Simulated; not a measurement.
# Pr4Ge2S8, PBE: a self-consistent calculation at fixed positions

Program: an electronic-structure code (development build), plane waves with its own PAW datasets. The cell is a known structure type with other elements put in, then strained and with its atoms displaced. It was generated, and needn't be a real material.

## Input

Lengths are in Å, energies in eV and positions fractional. Keys for the starting density, mixing and convergence are left out.

```yaml
crystal:
  lattice:
    - [6.326273, -0.008754, 0.090335]
    - [-0.008877, 6.590238, -0.0865]
    - [-2.607422, -0.101919, 8.047113]
  atoms:
    - { symbol: Pr, position: [0.290541, 0.236309, 0.08826] }
    - { symbol: Pr, position: [0.714207, 0.744172, 0.926071] }
    - { symbol: Pr, position: [0.215102, 0.264393, 0.529763] }
    - { symbol: Pr, position: [0.799217, 0.748664, 0.46194] }
    - { symbol: Ge, position: [0.792337, 0.25949, 0.680717] }
    - { symbol: Ge, position: [0.21486, 0.738066, 0.283049] }
    - { symbol: S, position: [0.664909, 0.240035, 0.456408] }
    - { symbol: S, position: [0.365087, 0.733941, 0.554485] }
    - { symbol: S, position: [0.016816, 0.469386, 0.215388] }
    - { symbol: S, position: [0.021475, 0.993215, 0.769848] }
    - { symbol: S, position: [0.023229, 0.497007, 0.767622] }
    - { symbol: S, position: [0.972288, 0.022372, 0.205843] }
    - { symbol: S, position: [0.609374, 0.24684, 0.866637] }
    - { symbol: S, position: [0.414778, 0.749842, 0.161067] }
kpoints:
  mp_grid: { grid: [3, 3, 3], shift: [0.5, 0.0, 0.0] }
magnetization:
  spin_polarized: false
scf:
  occupations: { method: fermi_dirac }
  lower_state_search: "off"
hamiltonian:
  pseudopotentials: { kind: paw }
  xc: pbe
basis:
  ecutwfc: 420
```

## Result

- Free energy: -43554.3263 eV per cell, -3111.0233 eV per atom (its zero depends on the PAW datasets)
- Energy extrapolated to zero smearing: -43553.2056 eV per cell
- Valence electrons: 128
- k-points at the start of the run: 14
- Spin: not polarised

Electrons near each atom are the smooth valence density's integral over a sphere (radii in Å: Pr 1.40, Ge 1.40, S 1.32). The spheres may overlap, only waves up to 11 Å⁻¹ are summed, and the values aren't ionic charges.

| Atom | Electrons |
|---|---|
| Pr 1 | 10.41 |
| Pr 2 | 10.35 |
| Pr 3 | 10.38 |
| Pr 4 | 10.37 |
| Ge 5 | 14.20 |
| Ge 6 | 14.05 |
| S 7 | 5.84 |
| S 8 | 5.36 |
| S 9 | 5.52 |
| S 10 | 5.37 |
| S 11 | 5.50 |
| S 12 | 5.34 |
| S 13 | 5.36 |
| S 14 | 5.82 |

Long-wave Fourier components of the smooth valence density, as its integral over the cell times exp(-iG·r), in electrons:

| h k l | d, Å | Re | Im |
|---|---|---|---|
| 0 0 1 | 8.081 | -10.5 | -2.32 |
| 0 1 0 | 6.588 | -2.26 | -1.54 |
| 1 0 0 | 6.046 | 12.4 | -0.25 |
| 1 0 -1 | 5.716 | 21.4 | -2.36 |
| 0 1 -1 | 5.173 | -18.0 | 2.73 |
| 0 1 1 | 5.042 | 22.6 | 1.47 |
| 1 -1 0 | 4.478 | -1.39 | 3.49 |
| 1 1 0 | 4.431 | 0.40 | -0.14 |
| 1 1 -1 | 4.336 | -12.9 | -1.53 |
| 1 -1 -1 | 4.300 | 9.56 | -2.20 |
| 1 0 1 | 4.274 | -31.2 | -0.78 |
| 0 0 2 | 4.041 | -5.07 | -5.96 |
| 1 0 -2 | 3.938 | -4.53 | 7.38 |
| 1 -1 1 | 3.621 | 7.44 | -2.01 |

This state isn't known to be the ground state.
